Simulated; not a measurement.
# Br8Pa2, PBE: a self-consistent calculation at fixed positions

Program: an electronic-structure code (development build), plane waves with its own PAW datasets. The cell is strained, with displaced atoms. It was generated, and needn't be a real material.

## Input

Lengths are in Å, energies in eV and positions fractional. Keys for the starting density, mixing and convergence are left out.

```yaml
crystal:
  lattice:
    - [-4.453767, 4.455312, 4.201795]
    - [4.440809, -4.258328, 3.968978]
    - [4.563869, 4.36843, -3.983348]
  atoms:
    - { symbol: Br, position: [0.388762, 0.820714, 0.594454] }
    - { symbol: Br, position: [0.824014, 0.803155, 0.460018] }
    - { symbol: Br, position: [0.713181, 0.783992, 0.907319] }
    - { symbol: Br, position: [0.755852, 0.363174, 0.065633] }
    - { symbol: Br, position: [0.649987, 0.207331, 0.470485] }
    - { symbol: Br, position: [0.193818, 0.590464, 0.93936] }
    - { symbol: Br, position: [0.26673, 0.166978, 0.055378] }
    - { symbol: Br, position: [0.171724, 0.230903, 0.522118] }
    - { symbol: Pa, position: [0.1422, 0.90209, 0.240665] }
    - { symbol: Pa, position: [0.90392, 0.125967, 0.757445] }
kpoints:
  mp_grid: { grid: [3, 3, 3], shift: [0.0, 0.5, 0.5] }
magnetization:
  spin_polarized: false
scf:
  occupations: { method: fermi_dirac }
  lower_state_search: "off"
hamiltonian:
  pseudopotentials: { kind: paw }
  xc: pbe
basis:
  ecutwfc: 420
```

## Result

- Free energy: -49573.4158 eV per cell, -4957.3416 eV per atom (its zero depends on the PAW datasets)
- Energy extrapolated to zero smearing: -49573.1191 eV per cell
- Valence electrons: 82
- k-points at the start of the run: 14
- Spin: not polarised

Electrons near each atom are the smooth valence density's integral over a sphere (radii in Å: Br 1.40, Pa 1.40). The spheres may overlap, only waves up to 11 Å⁻¹ are summed, and the values aren't ionic charges.

| Atom | Electrons |
|---|---|
| Br 1 | 6.07 |
| Br 2 | 6.26 |
| Br 3 | 6.08 |
| Br 4 | 6.02 |
| Br 5 | 6.13 |
| Br 6 | 6.12 |
| Br 7 | 6.20 |
| Br 8 | 6.20 |
| Pa 9 | 9.64 |
| Pa 10 | 9.74 |

Long-wave Fourier components of the smooth valence density, as its integral over the cell times exp(-iG·r), in electrons:

| h k l | d, Å | Re | Im |
|---|---|---|---|
| 0 0 1 | 6.378 | 0.16 | 2.63 |
| 1 -1 0 | 6.221 | 3.34 | 0.57 |
| 1 0 0 | 6.141 | 11.8 | -0.64 |
| 1 0 -1 | 6.060 | 11.7 | -1.82 |
| 0 1 0 | 6.035 | 16.6 | -2.54 |
| 0 1 -1 | 5.848 | -12.1 | 1.28 |
| 1 -1 -1 | 4.501 | 20.8 | -2.09 |
| 1 -1 1 | 4.407 | -21.6 | -2.29 |
| 1 1 -1 | 4.082 | -0.05 | 0.39 |
| 0 1 1 | 3.655 | -4.85 | -0.31 |
| 1 0 1 | 3.652 | -3.66 | -1.40 |
| 2 -1 -1 | 3.606 | 2.34 | -1.47 |
| 1 0 -2 | 3.601 | -1.22 | -0.89 |
| 2 -1 0 | 3.598 | 3.23 | 1.76 |

This state isn't known to be the ground state.
